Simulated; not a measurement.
# Sr2NBr, PBE: a self-consistent calculation at fixed positions

Program: an electronic-structure code (development build), plane waves with its own PAW datasets. The cell is strained, with displaced atoms. It was generated, and needn't be a real material.

## Input

Lengths are in Å, energies in eV and positions fractional. Keys for the starting density, mixing and convergence are left out.

```yaml
crystal:
  lattice:
    - [3.893493, -0.020742, -0.019861]
    - [-1.96471, 3.412615, -0.010413]
    - [-0.02479, -2.311644, 7.189282]
  atoms:
    - { symbol: Sr, position: [0.302215, 0.488445, 0.697998] }
    - { symbol: Sr, position: [0.772986, 0.595914, 0.294101] }
    - { symbol: "N", position: [0.506602, 0.121722, 0.515652] }
    - { symbol: Br, position: [0.919521, 0.989852, 0.968353] }
kpoints:
  mp_grid: { grid: [5, 6, 3], shift: [0.5, 0.5, 0.0] }
magnetization:
  spin_polarized: false
scf:
  occupations: { method: gaussian, width: 0.0897 }
  lower_state_search: "off"
hamiltonian:
  pseudopotentials: { kind: paw }
  xc: pbe
basis:
  ecutwfc: 420
```

## Result

- Free energy: -10259.5530 eV per cell, -2564.8882 eV per atom (its zero depends on the PAW datasets)
- Energy extrapolated to zero smearing: -10259.5530 eV per cell
- Valence electrons: 32
- k-points at the start of the run: 45
- Spin: not polarised

Electrons near each atom are the smooth valence density's integral over a sphere (radii in Å: Sr 1.40, N 1.02, Br 1.40). The spheres may overlap, only waves up to 11 Å⁻¹ are summed, and the values aren't ionic charges.

| Atom | Electrons |
|---|---|
| Sr 1 | 8.35 |
| Sr 2 | 8.07 |
| N 3 | 4.68 |
| Br 4 | 6.23 |

Long-wave Fourier components of the smooth valence density, as the integral over the cell of the density times exp(-iG·r), in electrons:

| h k l | d, Å | Re | Im |
|---|---|---|---|
| 0 0 1 | 7.175 | -4.10 | 1.61 |
| 0 0 2 | 3.587 | -1.71 | 0.25 |
| 0 1 -1 | 3.366 | 0.05 | 2.17 |
| 1 -1 0 | 3.355 | 4.55 | -0.94 |
| 1 0 0 | 3.316 | -1.84 | 2.00 |
| 1 -1 1 | 3.235 | -4.37 | 3.65 |
| 0 1 0 | 3.232 | -3.24 | 0.12 |
| 1 0 -1 | 3.224 | -2.18 | 3.64 |
| 0 1 -2 | 2.891 | 13.7 | -5.47 |
| 1 -1 -1 | 2.875 | 11.6 | 3.23 |
| 1 0 1 | 2.833 | 13.7 | -0.52 |
| 1 0 -2 | 2.670 | 4.10 | -1.62 |
| 1 -1 2 | 2.662 | 0.17 | 0.18 |
| 0 1 1 | 2.654 | 4.70 | 1.76 |

This state isn't known to be the ground state.
